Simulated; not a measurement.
# Rh3C9, r2SCAN +U: a self-consistent calculation at fixed positions

Program: an electronic-structure code (development build), plane waves with its own PAW datasets. The cell is disordered. It was generated, and needn't be a real material.

## Input

Lengths are in Å, energies in eV and positions fractional. Keys for the starting density, mixing and convergence are left out.

```yaml
crystal:
  lattice:
    - [4.873002, 0.97372, -0.484487]
    - [0.164218, 4.765058, 0.389811]
    - [0.684327, -0.603547, 4.751648]
  atoms:
    - { symbol: Rh, position: [0.651827, 0.023905, 0.212885] }
    - { symbol: Rh, position: [0.193743, 0.826592, 0.085313] }
    - { symbol: Rh, position: [0.421284, 0.718205, 0.575688] }
    - { symbol: C, position: [0.639563, 0.562498, 0.970115] }
    - { symbol: C, position: [0.299053, 0.339013, 0.026942] }
    - { symbol: C, position: [0.912962, 0.580202, 0.295694] }
    - { symbol: C, position: [0.122677, 0.225579, 0.375125] }
    - { symbol: C, position: [0.94577, 0.281877, 0.036572] }
    - { symbol: C, position: [0.549695, 0.187986, 0.744586] }
    - { symbol: C, position: [0.821655, 0.395735, 0.597337] }
    - { symbol: C, position: [0.846813, 0.815243, 0.61196] }
    - { symbol: C, position: [0.054158, 0.075918, 0.707435] }
kpoints:
  mp_grid: { grid: [4, 4, 4], shift: [0.0, 0.0, 0.5] }
magnetization:
  spin_polarized: false
scf:
  occupations: { method: fermi_dirac, width: 0.0171 }
  lower_state_search: "off"
hamiltonian:
  pseudopotentials: { kind: paw }
  xc: r2scan
  hubbard: { projectors: atomic, sites: [{ species: Rh, l: d, u_eff: 2.97 }] }
basis:
  ecutwfc: 500
```

## Result

- Free energy: -21472.3224 eV per cell, -1789.3602 eV per atom (its zero depends on the PAW datasets)
- Energy extrapolated to zero smearing: -21472.3201 eV per cell
- Valence electrons: 87
- k-points at the start of the run: 32
- Spin: not polarised

Electrons near each atom are the smooth valence density's integral over a sphere (radii in Å: Rh 1.40, C 1.06). The spheres may overlap, only waves up to 11 Å⁻¹ are summed, and the values aren't ionic charges.

| Atom | Electrons |
|---|---|
| Rh 1 | 16.38 |
| Rh 2 | 16.54 |
| Rh 3 | 16.37 |
| C 4 | 3.41 |
| C 5 | 3.53 |
| C 6 | 3.68 |
| C 7 | 3.61 |
| C 8 | 3.76 |
| C 9 | 3.36 |
| C 10 | 3.65 |
| C 11 | 3.50 |
| C 12 | 3.67 |

Eigenvalues of the Hubbard occupation matrices (for one spin):

- Rh 1 4d: 0.79 0.84 0.89 0.92 0.94
- Rh 2 4d: 0.81 0.86 0.88 0.90 0.95
- Rh 3 4d: 0.78 0.83 0.90 0.92 0.95

Long-wave Fourier components of the smooth valence density, as its integral over the cell times exp(-iG·r), in electrons:

| h k l | d, Å | Re | Im |
|---|---|---|---|
| 1 0 0 | 4.869 | -7.65 | -3.22 |
| 0 0 1 | 4.833 | 3.07 | -10.3 |
| 0 1 0 | 4.662 | 12.8 | 14.5 |
| 1 1 0 | 3.814 | 10.8 | -5.12 |
| 1 0 1 | 3.479 | 10.0 | -7.15 |
| 0 1 -1 | 3.433 | 6.55 | 6.97 |
| 1 0 -1 | 3.383 | 3.69 | -1.50 |
| 0 1 1 | 3.283 | 5.32 | -14.4 |
| 1 -1 0 | 3.048 | -13.4 | 8.19 |
| 1 1 -1 | 3.016 | -7.57 | 1.42 |
| 1 1 1 | 2.973 | 13.7 | 14.2 |
| 1 -1 1 | 2.634 | -2.78 | -1.40 |
| 1 -1 -1 | 2.526 | -3.86 | -19.2 |
| 2 0 0 | 2.434 | -3.33 | -5.57 |

This state isn't known to be the ground state.
